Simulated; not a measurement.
# GeF2N2H4, r2SCAN: a self-consistent calculation at fixed positions

Program: an electronic-structure code (development build), plane waves with its own PAW datasets. The cell is a known structure type with other elements put in, then strained and with its atoms displaced. It was generated, and needn't be a real material.

## Input

Lengths are in Å, energies in eV and positions fractional. Keys for the starting density, mixing and convergence are left out.

```yaml
crystal:
  lattice:
    - [-0.004554, 3.175474, 0.025384]
    - [5.158851, -1.595232, 0.024082]
    - [1.283278, -0.039829, -4.530223]
  atoms:
    - { symbol: Ge, position: [0.01072, 0.005217, 0.002855] }
    - { symbol: F, position: [0.884489, 0.756608, 0.748704] }
    - { symbol: F, position: [0.126009, 0.233759, 0.237677] }
    - { symbol: "N", position: [0.60064, 0.218895, 0.758853] }
    - { symbol: "N", position: [0.373388, 0.782042, 0.226643] }
    - { symbol: H, position: [0.591551, 0.218665, 0.573925] }
    - { symbol: H, position: [0.398028, 0.77374, 0.434028] }
    - { symbol: H, position: [0.699656, 0.40107, 0.772843] }
    - { symbol: H, position: [0.299889, 0.606745, 0.220443] }
kpoints:
  mp_grid: { grid: [6, 4, 4], shift: [0.5, 0.0, 0.5] }
magnetization:
  spin_polarized: false
scf:
  occupations: { method: fermi_dirac }
  lower_state_search: "off"
hamiltonian:
  pseudopotentials: { kind: paw }
  xc: r2scan
basis:
  ecutwfc: 500
```

## Result

- Free energy: -6758.1090 eV per cell, -750.9010 eV per atom (its zero depends on the PAW datasets)
- Energy extrapolated to zero smearing: -6758.1090 eV per cell
- Valence electrons: 42
- k-points at the start of the run: 48
- Spin: not polarised

Electrons near each atom are the smooth valence density's integral over a sphere (radii in Å: Ge 1.40, F 0.96, N 1.02, H 0.66). The spheres may overlap, only waves up to 11 Å⁻¹ are summed, and the values aren't ionic charges.

| Atom | Electrons |
|---|---|
| Ge 1 | 13.63 |
| F 2 | 6.73 |
| F 3 | 6.76 |
| N 4 | 5.54 |
| N 5 | 5.50 |
| H 6 | 1.29 |
| H 7 | 1.05 |
| H 8 | 1.07 |
| H 9 | 1.18 |

Long-wave Fourier components of the smooth valence density, as its integral over the cell times exp(-iG·r), in electrons:

| h k l | d, Å | Re | Im |
|---|---|---|---|
| 0 1 0 | 4.971 | 13.4 | -0.29 |
| 0 0 1 | 4.539 | 11.6 | -0.06 |
| 0 1 1 | 3.909 | 7.69 | -1.07 |
| 1 0 0 | 3.026 | 10.9 | -1.35 |
| 1 -1 0 | 3.023 | 10.9 | -1.34 |
| 0 1 -1 | 2.981 | 12.2 | 0.05 |
| 1 -1 -1 | 2.636 | -2.73 | 0.41 |
| 1 0 1 | 2.597 | -2.94 | -1.41 |
| 0 2 0 | 2.486 | -7.31 | -1.19 |
| 0 2 1 | 2.475 | 8.62 | -0.80 |
| 1 0 -1 | 2.445 | 20.3 | -0.77 |
| 1 -1 1 | 2.411 | 19.6 | -0.14 |
| 0 1 2 | 2.309 | 7.11 | -0.67 |
| 1 1 0 | 2.295 | 5.96 | -0.56 |

This state isn't known to be the ground state.
